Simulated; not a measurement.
# V4O10, a composed functional: a self-consistent calculation at fixed positions

Program: an electronic-structure code (development build), plane waves with its own PAW datasets. The cell matches entry 1011126 of the Crystallography Open Database, at 1.000 times its volume per atom.

## Input

Lengths are in Å, energies in eV and positions fractional. Keys for the starting density, mixing and convergence are left out.

```yaml
crystal:
  lattice:
    - [11.48, 0.0, 0.0]
    - [0.0, 4.36, 0.0]
    - [0.0, 0.0, 3.55]
  atoms:
    - { symbol: V, position: [0.148, 0.097, 0.0] }
    - { symbol: V, position: [0.352, 0.903, 0.5] }
    - { symbol: V, position: [0.852, 0.097, 0.0] }
    - { symbol: V, position: [0.648, 0.903, 0.5] }
    - { symbol: O, position: [0.148, 0.45, 0.92] }
    - { symbol: O, position: [0.352, 0.55, 0.42] }
    - { symbol: O, position: [0.852, 0.45, 0.92] }
    - { symbol: O, position: [0.648, 0.55, 0.42] }
    - { symbol: O, position: [0.2, 0.03, 0.46] }
    - { symbol: O, position: [0.3, 0.97, 0.96] }
    - { symbol: O, position: [0.8, 0.03, 0.46] }
    - { symbol: O, position: [0.7, 0.97, 0.96] }
    - { symbol: O, position: [0.0, 0.08, 0.89] }
    - { symbol: O, position: [0.5, 0.92, 0.39] }
kpoints:
  mp_grid: { grid: [2, 4, 5], shift: [0.5, 0.5, 0.5] }
magnetization:
  spin_polarized: false
scf:
  occupations: { method: fermi_dirac }
  lower_state_search: "off"
hamiltonian:
  pseudopotentials: { kind: paw }
  xc: { exchange: r2scan, correlation: pbesol }
basis:
  ecutwfc: 500
```

## Result

- Free energy: -17386.5667 eV per cell, -1241.8976 eV per atom (its zero depends on the PAW datasets)
- Energy extrapolated to zero smearing: -17386.5667 eV per cell
- Valence electrons: 112
- k-points at the start of the run: 6
- Spin: not polarised

Electrons near each atom are the smooth valence density's integral over a sphere (radii in Å: V 1.40, O 0.95). The spheres may overlap, only waves up to 11 Å⁻¹ are summed, and the values aren't ionic charges.

| Atom | Electrons |
|---|---|
| V 1 | 14.86 |
| V 2 | 14.86 |
| V 3 | 14.86 |
| V 4 | 14.86 |
| O 5 | 5.77 |
| O 6 | 5.77 |
| O 7 | 5.77 |
| O 8 | 5.77 |
| O 9 | 5.91 |
| O 10 | 5.91 |
| O 11 | 5.91 |
| O 12 | 5.91 |
| O 13 | 5.86 |
| O 14 | 5.86 |

Long-wave Fourier components of the smooth valence density, as its integral over the cell times exp(-iG·r), in electrons:

| h k l | d, Å | Re | Im |
|---|---|---|---|
| 2 0 0 | 5.740 | -25.8 | 0.00 |
| 0 1 0 | 4.360 | 42.4 | 0.00 |
| 1 1 0 | 4.076 | 0.00 | -23.3 |
| 1 -1 0 | 4.076 | 0.00 | 23.3 |
| 2 1 0 | 3.472 | -10.0 | 0.00 |
| 2 -1 0 | 3.472 | -10.0 | 0.00 |
| 1 0 1 | 3.392 | 32.7 | 10.3 |
| 1 0 -1 | 3.392 | 32.7 | -10.3 |
| 3 1 0 | 2.876 | 0.00 | 20.7 |
| 3 -1 0 | 2.876 | 0.00 | -20.7 |
| 4 0 0 | 2.870 | -26.4 | 0.00 |
| 0 1 1 | 2.753 | 4.45 | -22.4 |
| 0 1 -1 | 2.753 | -4.45 | -22.4 |
| 1 1 1 | 2.677 | 7.18 | -1.08 |

This state isn't known to be the ground state.
